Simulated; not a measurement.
# Ti2As2, PBE +U: a self-consistent calculation at fixed positions

Program: an electronic-structure code (development build), plane waves with its own PAW datasets. The cell is a known structure type with other elements put in, at an estimated volume. It was generated, and needn't be a real material.

## Input

Lengths are in Å, energies in eV and positions fractional. Keys for the starting density, mixing and convergence are left out.

```yaml
crystal:
  lattice:
    - [5.22683951, 2.61341976, 2.61341976]
    - [2.61341976, 5.22683951, 2.61341976]
    - [2.61341976, 2.61341976, 5.22683951]
  symmetry: { detect: false, time_reversal: true }
  atoms:
    - { symbol: Ti, position: [0.0, 0.0, 0.0], spin: 1.0 }
    - { symbol: Ti, position: [0.5, 0.5, 0.5], spin: -1.0 }
    - { symbol: As, position: [0.25, 0.25, 0.25] }
    - { symbol: As, position: [0.75, 0.75, 0.75] }
kpoints:
  mp_grid: { grid: [6, 6, 6], shift: [0.0, 0.0, 0.0] }
magnetization:
  spin_polarized: true
scf:
  occupations: { method: fermi_dirac }
hamiltonian:
  pseudopotentials: { kind: paw }
  xc: pbe
  hubbard:
    projectors: all-electron-ortho-atomic
    sites: [{ species: Ti, l: d, u_eff: 4.94 }]
basis:
  ecutwfc: 420
```

## Result

- Free energy: -14706.7784 eV per cell, -3676.6946 eV per atom (its zero depends on the PAW datasets)
- Energy extrapolated to zero smearing: -14706.7747 eV per cell
- Valence electrons: 54
- k-points at the start of the run: 112
- Spin: collinear
- Total spin moment of the cell: about 0.0 μB

Electrons near each atom are the smooth valence density's integral over a sphere (radii in Å: Ti 1.40, As 1.40). The spheres may overlap, only waves up to 11 Å⁻¹ are summed, and the values aren't ionic charges. The spin moments are the program's own, from other spheres that don't overlap.

| Atom | Electrons | Spin moment, μB |
|---|---|---|
| Ti 1 | 10.80 | 1.00 |
| Ti 2 | 10.80 | -0.96 |
| As 3 | 14.50 | -0.01 |
| As 4 | 14.50 | -0.01 |

Long-wave Fourier components of the smooth valence density, as the integral over the cell of the density times exp(-iG·r), in electrons:

| h k l | d, Å | Re | Im |
|---|---|---|---|
| 0 0 1 | 3.152 | -0.05 | 0.00 |
| 0 1 0 | 3.152 | -0.06 | 0.00 |
| 1 0 0 | 3.152 | -0.06 | 0.00 |
| 2 2 2 | 3.018 | -5.87 | 0.00 |
| 0 1 1 | 3.018 | -5.85 | 0.00 |
| 1 0 1 | 3.018 | -5.85 | 0.00 |
| 1 1 0 | 3.018 | -5.77 | 0.00 |
| 1 1 2 | 2.613 | 31.1 | 0.00 |
| 1 2 1 | 2.613 | 31.2 | 0.00 |
| 2 1 1 | 2.613 | 31.2 | 0.00 |
| 1 2 2 | 2.398 | 0.02 | 0.00 |
| 2 1 2 | 2.398 | 0.02 | 0.00 |
| 2 2 1 | 2.398 | 0.18 | 0.00 |
| 3 3 3 | 2.012 | 0.16 | 0.00 |

This state isn't known to be the ground state.
